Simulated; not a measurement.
# YB2Ru3, a composed functional: a self-consistent calculation at fixed positions

Program: an electronic-structure code (development build), plane waves with its own PAW datasets. The cell is disordered. It was generated, and needn't be a real material.

## Input

Lengths are in Å, energies in eV and positions fractional. Keys for the starting density, mixing and convergence are left out.

```yaml
crystal:
  lattice:
    - [4.509805, 0.895734, 0.517536]
    - [-0.091894, 4.376307, 0.064906]
    - [0.5293, -0.294025, 4.521835]
  atoms:
    - { symbol: "Y", position: [0.188826, 0.622879, 0.669828] }
    - { symbol: B, position: [0.539205, 0.691038, 0.018073] }
    - { symbol: B, position: [0.97809, 0.16994, 0.78884] }
    - { symbol: Ru, position: [0.222524, 0.089054, 0.276538] }
    - { symbol: Ru, position: [0.697256, 0.301505, 0.240262] }
    - { symbol: Ru, position: [0.552894, 0.062132, 0.730885] }
kpoints:
  mp_grid: { grid: [4, 4, 4], shift: [0.0, 0.0, 0.5] }
magnetization:
  spin_polarized: false
scf:
  occupations: { method: fermi_dirac, width: 0.0149 }
  lower_state_search: "off"
hamiltonian:
  pseudopotentials: { kind: paw }
  xc: { exchange: r2scan, correlation: pbesol }
basis:
  ecutwfc: 500
```

## Result

- Free energy: -21873.6542 eV per cell, -3645.6090 eV per atom (its zero depends on the PAW datasets)
- Energy extrapolated to zero smearing: -21873.6518 eV per cell
- Valence electrons: 65
- k-points at the start of the run: 32
- Spin: not polarised

Electrons near each atom are the smooth valence density's integral over a sphere (radii in Å: Y 1.40, B 1.15, Ru 1.40). The spheres may overlap, only waves up to 11 Å⁻¹ are summed, and the values aren't ionic charges.

| Atom | Electrons |
|---|---|
| Y 1 | 9.20 |
| B 2 | 2.80 |
| B 3 | 2.89 |
| Ru 4 | 15.43 |
| Ru 5 | 15.45 |
| Ru 6 | 15.46 |

Long-wave Fourier components of the smooth valence density, as the integral over the cell of the density times exp(-iG·r), in electrons:

| h k l | d, Å | Re | Im |
|---|---|---|---|
| 0 0 1 | 4.440 | -3.87 | -4.04 |
| 1 0 0 | 4.440 | -11.0 | -2.60 |
| 0 1 0 | 4.292 | 13.0 | -17.7 |
| 1 0 1 | 3.565 | -0.65 | 0.66 |
| 1 1 0 | 3.429 | 2.08 | -0.17 |
| 0 1 -1 | 3.239 | 12.1 | -1.54 |
| 0 1 1 | 2.952 | -13.4 | 1.18 |
| 1 1 1 | 2.854 | -16.2 | -13.3 |
| 1 0 -1 | 2.837 | -1.83 | 8.52 |
| 1 -1 0 | 2.828 | -13.5 | -8.72 |
| 1 -1 1 | 2.642 | -11.2 | -9.60 |
| 1 1 -1 | 2.592 | 17.1 | 6.88 |
| 0 0 2 | 2.220 | -21.6 | -3.03 |
| 2 0 0 | 2.220 | -7.73 | -13.1 |

This state isn't known to be the ground state.
